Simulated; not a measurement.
# K2F6Co2, r2SCAN: a self-consistent calculation at fixed positions

Program: an electronic-structure code (development build), plane waves with its own PAW datasets. The cell is strained, with displaced atoms. It was generated, and needn't be a real material.

## Input

Lengths are in Å, energies in eV and positions fractional. Keys for the starting density, mixing and convergence are left out.

```yaml
crystal:
  lattice:
    - [8.277528, -0.004523, 0.003598]
    - [-0.002261, 4.130493, -0.001123]
    - [0.001799, -0.001123, 4.129397]
  atoms:
    - { symbol: K, position: [0.988938, 0.952637, 0.015489] }
    - { symbol: K, position: [0.497096, 0.983975, 0.030856] }
    - { symbol: F, position: [0.993214, 0.438483, 0.513269] }
    - { symbol: F, position: [0.492856, 0.534977, 0.511962] }
    - { symbol: F, position: [0.237833, 0.985102, 0.534276] }
    - { symbol: F, position: [0.746416, 0.003774, 0.486663] }
    - { symbol: F, position: [0.243899, 0.495807, 0.995286] }
    - { symbol: F, position: [0.737501, 0.509344, 0.978652] }
    - { symbol: Co, position: [0.2458, 0.476105, 0.48736] }
    - { symbol: Co, position: [0.773576, 0.489664, 0.473835] }
kpoints:
  mp_grid: { grid: [2, 4, 4], shift: [0.0, 0.0, 0.0] }
magnetization:
  spin_polarized: false
scf:
  occupations: { method: gaussian, width: 0.0134 }
  lower_state_search: "off"
hamiltonian:
  pseudopotentials: { kind: paw }
  xc: r2scan
basis:
  ecutwfc: 500
```

## Result

- Free energy: -18211.1560 eV per cell, -1821.1156 eV per atom (its zero depends on the PAW datasets)
- Energy extrapolated to zero smearing: -18211.1555 eV per cell
- Valence electrons: 94
- k-points at the start of the run: 20
- Spin: not polarised

Electrons near each atom are the smooth valence density's integral over a sphere (radii in Å: K 1.40, F 0.96, Co 1.39). The spheres may overlap, only waves up to 11 Å⁻¹ are summed, and the values aren't ionic charges.

| Atom | Electrons |
|---|---|
| K 1 | 7.82 |
| K 2 | 7.82 |
| F 3 | 6.76 |
| F 4 | 6.69 |
| F 5 | 6.71 |
| F 6 | 6.71 |
| F 7 | 6.71 |
| F 8 | 6.71 |
| Co 9 | 16.36 |
| Co 10 | 16.57 |

Long-wave Fourier components of the smooth valence density, as its integral over the cell times exp(-iG·r), in electrons:

| h k l | d, Å | Re | Im |
|---|---|---|---|
| 1 0 0 | 8.277 | 2.80 | 0.22 |
| 2 0 0 | 4.139 | -27.2 | 2.90 |
| 0 1 0 | 4.130 | -27.4 | -0.86 |
| 0 0 1 | 4.129 | -27.7 | -2.44 |
| 1 -1 0 | 3.697 | -0.80 | 3.01 |
| 1 0 1 | 3.696 | -0.50 | 0.71 |
| 1 1 0 | 3.694 | -2.63 | -2.22 |
| 1 0 -1 | 3.694 | -5.11 | 0.09 |
| 2 -1 0 | 2.925 | 23.1 | -5.99 |
| 2 0 1 | 2.925 | 23.5 | -2.45 |
| 2 1 0 | 2.922 | 23.2 | 0.28 |
| 2 0 -1 | 2.922 | 21.8 | -4.01 |
| 0 1 -1 | 2.921 | 22.6 | 4.63 |
| 0 1 1 | 2.920 | 22.4 | 5.80 |

This state isn't known to be the ground state.
